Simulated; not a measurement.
# Ge2AgAu, r2SCAN: a self-consistent calculation at fixed positions

Program: an electronic-structure code (development build), plane waves with its own PAW datasets. The cell is a known structure type with other elements put in, then strained and with its atoms displaced. It was generated, and needn't be a real material.

## Input

Lengths are in Å, energies in eV and positions fractional. Keys for the starting density, mixing and convergence are left out.

```yaml
crystal:
  lattice:
    - [0.000398, 3.358682, 3.360258]
    - [3.357523, 0.00012, 3.360536]
    - [3.357008, 3.358445, 0.000634]
  atoms:
    - { symbol: Ge, position: [0.280065, 0.250479, 0.164531] }
    - { symbol: Ge, position: [0.776721, 0.737866, 0.789139] }
    - { symbol: Ag, position: [0.956713, 0.018013, 0.951312] }
    - { symbol: Au, position: [0.44249, 0.38541, 0.570153] }
kpoints:
  mp_grid: { grid: [5, 5, 5], shift: [0.0, 0.0, 0.0] }
magnetization:
  spin_polarized: false
scf:
  occupations: { method: fermi_dirac }
  lower_state_search: "off"
hamiltonian:
  pseudopotentials: { kind: paw }
  xc: r2scan
basis:
  ecutwfc: 500
```

## Result

- Free energy: -29371.3430 eV per cell, -7342.8357 eV per atom (its zero depends on the PAW datasets)
- Energy extrapolated to zero smearing: -29371.3221 eV per cell
- Valence electrons: 66
- k-points at the start of the run: 63
- Spin: not polarised

Electrons near each atom are the smooth valence density's integral over a sphere (radii in Å: Ge 1.40, Ag 1.40, Au 1.40). The spheres may overlap, only waves up to 11 Å⁻¹ are summed, and the values aren't ionic charges.

| Atom | Electrons |
|---|---|
| Ge 1 | 12.93 |
| Ge 2 | 12.90 |
| Ag 3 | 18.16 |
| Au 4 | 18.01 |

Long-wave Fourier components of the smooth valence density, as its integral over the cell times exp(-iG·r), in electrons:

| h k l | d, Å | Re | Im |
|---|---|---|---|
| 1 1 1 | 3.879 | -5.46 | -1.80 |
| 0 1 0 | 3.878 | 3.14 | -10.9 |
| 1 0 0 | 3.878 | 0.77 | -0.96 |
| 0 0 1 | 3.878 | 9.50 | 11.6 |
| 1 1 0 | 3.360 | -0.83 | 16.4 |
| 1 0 1 | 3.358 | 5.16 | 7.04 |
| 0 1 1 | 3.357 | 6.76 | 2.65 |
| 2 1 1 | 2.376 | 27.9 | 12.0 |
| 0 1 -1 | 2.375 | 27.9 | 2.59 |
| 1 2 1 | 2.375 | 27.3 | 13.2 |
| 1 0 -1 | 2.374 | 31.0 | 1.45 |
| 1 -1 0 | 2.374 | 34.2 | -2.85 |
| 1 1 2 | 2.374 | 28.5 | 10.8 |
| 2 2 1 | 2.026 | 12.2 | -2.75 |

This state isn't known to be the ground state.
